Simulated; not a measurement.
# Cs2Cl4Ag2, PBE: a self-consistent calculation at fixed positions

Program: an electronic-structure code (development build), plane waves with its own PAW datasets. The cell matches entry 1509264 of the Crystallography Open Database, at 0.976 times its volume per atom.

## Input

Lengths are in Å, energies in eV and positions fractional. Keys for the starting density, mixing and convergence are left out.

```yaml
crystal:
  lattice:
    - [4.338014, 0.0, 0.0]
    - [2.169007, -9.521393, 0.0]
    - [0.0, 0.0, -5.638744]
  atoms:
    - { symbol: Cs, position: [0.583, 0.834, 0.75] }
    - { symbol: Cs, position: [0.417, 0.166, 0.25] }
    - { symbol: Cl, position: [0.2199, 0.5602, 0.75] }
    - { symbol: Cl, position: [0.7801, 0.4398, 0.25] }
    - { symbol: Ag, position: [0.8001, 0.3998, 0.75] }
    - { symbol: Ag, position: [0.1999, 0.6002, 0.25] }
    - { symbol: Cl, position: [0.9295, 0.141, 0.75] }
    - { symbol: Cl, position: [0.0705, 0.859, 0.25] }
kpoints:
  mp_grid: { grid: [4, 2, 3], shift: [0.5, 0.0, 0.0] }
magnetization:
  spin_polarized: false
scf:
  occupations: { method: fermi_dirac }
  lower_state_search: "off"
hamiltonian:
  pseudopotentials: { kind: paw }
  xc: pbe
basis:
  ecutwfc: 420
```

## Result

- Free energy: -30850.3461 eV per cell, -3856.2933 eV per atom (its zero depends on the PAW datasets)
- Energy extrapolated to zero smearing: -30850.3461 eV per cell
- Valence electrons: 84
- k-points at the start of the run: 8
- Spin: not polarised

Electrons near each atom are the smooth valence density's integral over a sphere (radii in Å: Cs 1.40, Cl 1.28, Ag 1.40). The spheres may overlap, only waves up to 11 Å⁻¹ are summed, and the values aren't ionic charges.

| Atom | Electrons |
|---|---|
| Cs 1 | 6.69 |
| Cs 2 | 6.69 |
| Cl 3 | 6.22 |
| Cl 4 | 6.22 |
| Ag 5 | 17.94 |
| Ag 6 | 17.94 |
| Cl 7 | 6.23 |
| Cl 8 | 6.23 |

Long-wave Fourier components of the smooth valence density, as its integral over the cell times exp(-iG·r), in electrons:

| h k l | d, Å | Re | Im |
|---|---|---|---|
| 0 1 0 | 9.521 | -25.3 | 0.00 |
| 0 1 1 | 4.852 | 13.6 | 0.00 |
| 0 1 -1 | 4.852 | -13.6 | 0.00 |
| 0 2 0 | 4.761 | 9.94 | 0.00 |
| 1 0 0 | 4.230 | 11.9 | 0.00 |
| 1 1 0 | 4.230 | 11.9 | 0.00 |
| 0 2 1 | 3.638 | -19.4 | 0.00 |
| 0 2 -1 | 3.638 | 19.4 | 0.00 |
| 1 2 0 | 3.582 | -25.5 | 0.00 |
| 1 -1 0 | 3.582 | -25.5 | 0.00 |
| 1 0 1 | 3.384 | -25.2 | 0.00 |
| 1 0 -1 | 3.384 | 25.2 | 0.00 |
| 1 1 1 | 3.384 | 25.2 | 0.00 |
| 1 1 -1 | 3.384 | -25.2 | 0.00 |

This state isn't known to be the ground state.
